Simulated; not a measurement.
# Tb2Sb2, PBE +U: a self-consistent calculation at fixed positions

Program: an electronic-structure code (development build), plane waves with its own PAW datasets. The cell matches entry 1537716 of the Crystallography Open Database, at 1.017 times its volume per atom.

## Input

Lengths are in Å, energies in eV and positions fractional. Keys for the starting density, mixing and convergence are left out.

```yaml
crystal:
  lattice:
    - [0.0, 3.10214508, 3.10214508]
    - [3.10214508, 0.0, 3.10214508]
    - [6.20429016, 6.20429016, 0.0]
  atoms:
    - { symbol: Tb, position: [0.5, 0.5, 0.25], spin: 6.0 }
    - { symbol: Tb, position: [0.5, 0.5, 0.75], spin: -6.0 }
    - { symbol: Sb, position: [0.0, 0.0, 0.0], spin: 0.0 }
    - { symbol: Sb, position: [0.0, 0.0, 0.5], spin: 0.0 }
kpoints:
  mp_grid: { grid: [5, 5, 3], shift: [0.0, 0.0, 0.0] }
magnetization:
  spin_polarized: true
scf:
  occupations: { method: methfessel_paxton, width: 0.0106 }
hamiltonian:
  pseudopotentials: { kind: paw }
  xc: pbe
  hubbard: { projectors: atomic, sites: [{ species: Tb, l: f, u_eff: 4.16 }] }
basis:
  ecutwfc: 420
```

## Result

- Free energy: -32860.3079 eV per cell, -8215.0770 eV per atom (its zero depends on the PAW datasets)
- Energy extrapolated to zero smearing: -32860.3078 eV per cell
- Valence electrons: 68
- k-points at the start of the run: 38 (the crystal's symmetry wasn't imposed)
- Spin: collinear
- Total spin moment of the cell: about 0.0 μB

Electrons near each atom are the smooth valence density's integral over a sphere (radii in Å: Tb 1.40, Sb 1.40). The spheres may overlap, only waves up to 11 Å⁻¹ are summed, and the values aren't ionic charges. The spin moments are the program's own, from other spheres that don't overlap.

| Atom | Electrons | Spin moment, μB |
|---|---|---|
| Tb 1 | 16.66 | 6.06 |
| Tb 2 | 16.66 | -6.06 |
| Sb 3 | 13.32 | 0.00 |
| Sb 4 | 13.32 | 0.00 |

Long-wave Fourier components of the smooth valence density, as its integral over the cell times exp(-iG·r), in electrons:

| h k l | d, Å | Re | Im |
|---|---|---|---|
| 0 0 2 | 3.582 | -5.42 | 0.00 |
| 0 1 0 | 3.582 | -5.41 | 0.00 |
| 1 0 0 | 3.582 | -5.41 | 0.00 |
| 1 1 2 | 3.582 | -5.41 | 0.00 |
| 0 1 2 | 3.102 | 41.7 | 0.00 |
| 1 0 2 | 3.102 | 41.8 | 0.00 |
| 1 1 0 | 3.102 | 41.8 | 0.00 |
| 0 1 -2 | 2.193 | 30.0 | 0.00 |
| 1 0 -2 | 2.193 | 30.0 | 0.00 |
| 1 1 4 | 2.193 | 30.0 | 0.00 |
| 1 2 2 | 2.193 | 30.0 | 0.00 |
| 1 -1 0 | 2.193 | 30.0 | 0.00 |
| 2 1 2 | 2.193 | 30.0 | 0.00 |
| 0 1 4 | 1.871 | -3.23 | 0.00 |

This state isn't known to be the ground state. An open f shell has many self-consistent states, and a run often ends in a higher one.
